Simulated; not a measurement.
# Ce6Mn3N9, PBE: a self-consistent calculation at fixed positions

Program: an electronic-structure code (development build), plane waves with its own PAW datasets. The cell is a slab in vacuum. It was generated, and needn't be a real material.

## Input

Lengths are in Å, energies in eV and positions fractional. Keys for the starting density, mixing and convergence are left out.

```yaml
crystal:
  lattice:
    - [3.489006, 0.0, 0.0]
    - [1.740972, -8.501226, 0.0]
    - [0.0, 0.0, 19.437103]
  atoms:
    - { symbol: Ce, position: [0.297909, 0.390562, 0.045704] }
    - { symbol: Ce, position: [0.179662, 0.688951, 0.186594] }
    - { symbol: Ce, position: [0.038344, 0.950975, 0.334672] }
    - { symbol: Ce, position: [0.609621, 0.759162, 0.021236] }
    - { symbol: Ce, position: [0.461338, 0.068046, 0.172686] }
    - { symbol: Ce, position: [0.314529, 0.373996, 0.317945] }
    - { symbol: Mn, position: [0.910484, 0.123911, 0.041487] }
    - { symbol: Mn, position: [0.877063, 0.37068, 0.187413] }
    - { symbol: Mn, position: [0.701684, 0.689587, 0.325045] }
    - { symbol: "N", position: [0.997382, 0.212432, 0.113864] }
    - { symbol: "N", position: [0.747686, 0.535748, 0.261514] }
    - { symbol: "N", position: [0.593305, 0.820435, 0.391348] }
    - { symbol: "N", position: [0.071835, 0.905392, 0.119728] }
    - { symbol: "N", position: [0.953098, 0.209031, 0.26052] }
    - { symbol: "N", position: [0.75878, 0.512426, 0.408179] }
    - { symbol: "N", position: [0.721382, 0.565553, 0.107392] }
    - { symbol: "N", position: [0.590003, 0.878184, 0.25513] }
    - { symbol: "N", position: [0.463813, 0.151458, 0.399505] }
kpoints:
  mp_grid: { grid: [5, 2, 1], shift: [0.0, 0.5, 0.0] }
magnetization:
  spin_polarized: false
scf:
  occupations: { method: fermi_dirac }
  lower_state_search: "off"
hamiltonian:
  pseudopotentials: { kind: paw }
  xc: pbe
basis:
  ecutwfc: 420
```

## Result

- Free energy: -54609.4363 eV per cell, -3033.8576 eV per atom (its zero depends on the PAW datasets)
- Energy extrapolated to zero smearing: -54608.8983 eV per cell
- Valence electrons: 162
- k-points at the start of the run: 5
- Spin: not polarised

Electrons near each atom are the smooth valence density's integral over a sphere (radii in Å: Ce 1.40, Mn 1.40, N 1.02). The spheres may overlap, only waves up to 11 Å⁻¹ are summed, and the values aren't ionic charges.

| Atom | Electrons |
|---|---|
| Ce 1 | 9.44 |
| Ce 2 | 9.45 |
| Ce 3 | 9.49 |
| Ce 4 | 9.37 |
| Ce 5 | 9.61 |
| Ce 6 | 9.40 |
| Mn 7 | 15.10 |
| Mn 8 | 15.00 |
| Mn 9 | 15.77 |
| N 10 | 5.18 |
| N 11 | 4.96 |
| N 12 | 4.82 |
| N 13 | 4.75 |
| N 14 | 4.77 |
| N 15 | 4.31 |
| N 16 | 4.76 |
| N 17 | 4.85 |
| N 18 | 4.36 |

Long-wave Fourier components of the smooth valence density, as its integral over the cell times exp(-iG·r), in electrons:

| h k l | d, Å | Re | Im |
|---|---|---|---|
| 0 0 1 | 19.437 | 33.5 | -111 |
| 0 0 2 | 9.719 | -20.4 | -12.7 |
| 0 1 0 | 8.501 | -3.36 | -1.90 |
| 0 1 1 | 7.789 | 3.58 | -7.34 |
| 0 1 -1 | 7.789 | 2.33 | -18.4 |
| 0 0 3 | 6.479 | 24.7 | -17.4 |
| 0 1 2 | 6.399 | -8.91 | -6.54 |
| 0 1 -2 | 6.399 | 26.5 | -4.79 |
| 0 1 3 | 5.153 | -1.92 | 4.02 |
| 0 1 -3 | 5.153 | 9.06 | 19.6 |
| 0 0 4 | 4.859 | -5.70 | -20.5 |
| 0 2 0 | 4.251 | -8.82 | -1.99 |
| 0 1 4 | 4.219 | 1.64 | -7.90 |
| 0 1 -4 | 4.219 | -7.45 | -0.34 |

This state isn't known to be the ground state.
